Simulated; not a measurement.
# NEr3S, r2SCAN0: a self-consistent calculation at fixed positions

Program: an electronic-structure code (development build), plane waves with its own PAW datasets. The cell is a known structure type with other elements put in, at an estimated volume. It was generated, and needn't be a real material.

## Input

Lengths are in Å, energies in eV and positions fractional. Keys for the starting density, mixing and convergence are left out.

```yaml
crystal:
  lattice:
    - [4.655133, 0.0, 0.0]
    - [0.0, 4.655133, 0.0]
    - [0.0, 0.0, 4.655133]
  atoms:
    - { symbol: "N", position: [0.5, 0.5, 0.5] }
    - { symbol: Er, position: [0.5, 0.5, 0.0] }
    - { symbol: Er, position: [0.0, 0.5, 0.5] }
    - { symbol: Er, position: [0.5, 0.0, 0.5] }
    - { symbol: S, position: [0.0, 0.0, 0.0] }
kpoints:
  mp_grid: { grid: [2, 2, 2], shift: [0, 0, 0] }
magnetization:
  spin_polarized: false
scf:
  occupations: { method: fermi_dirac }
hamiltonian:
  pseudopotentials: { kind: paw }
  xc: r2scan0
basis:
  ecutwfc: 500
```

## Result

The hybrid ran on the mesh above. Its free energy and density were then corrected to a 4×4×4 mesh, by adding the change that an r2SCAN run showed between the two meshes.

- Free energy: -37568.7024 eV per cell, -7513.7405 eV per atom (its zero depends on the PAW datasets)
- Valence electrons: 77
- Spin: not polarised

Electrons near each atom are the smooth valence density's integral over a sphere (radii in Å: N 1.02, Er 1.40, S 1.32). The spheres may overlap, only waves up to 11 Å⁻¹ are summed, and the values aren't ionic charges.

| Atom | Electrons |
|---|---|
| N 1 | 5.05 |
| Er 2 | 20.25 |
| Er 3 | 20.25 |
| Er 4 | 20.25 |
| S 5 | 5.22 |

Long-wave Fourier components of the smooth valence density, as its integral over the cell times exp(-iG·r), in electrons:

| h k l | d, Å | Re | Im |
|---|---|---|---|
| 0 0 1 | 4.655 | -18.3 | 0.00 |
| 0 1 0 | 4.655 | -18.3 | 0.00 |
| 1 0 0 | 4.655 | -18.3 | 0.00 |
| 0 1 1 | 3.292 | -8.46 | 0.00 |
| 0 1 -1 | 3.292 | -8.56 | 0.00 |
| 1 0 1 | 3.292 | -8.56 | 0.00 |
| 1 0 -1 | 3.292 | -8.46 | 0.00 |
| 1 1 0 | 3.292 | -8.46 | 0.00 |
| 1 -1 0 | 3.292 | -8.56 | 0.00 |
| 1 1 1 | 2.688 | 39.8 | 0.00 |
| 1 1 -1 | 2.688 | 39.8 | 0.00 |
| 1 -1 1 | 2.688 | 39.8 | 0.00 |
| 1 -1 -1 | 2.688 | 39.8 | 0.00 |
| 0 0 2 | 2.328 | 40.6 | 0.00 |

A later search on this cell and these settings reached a lower state, so the state above isn't the ground state.
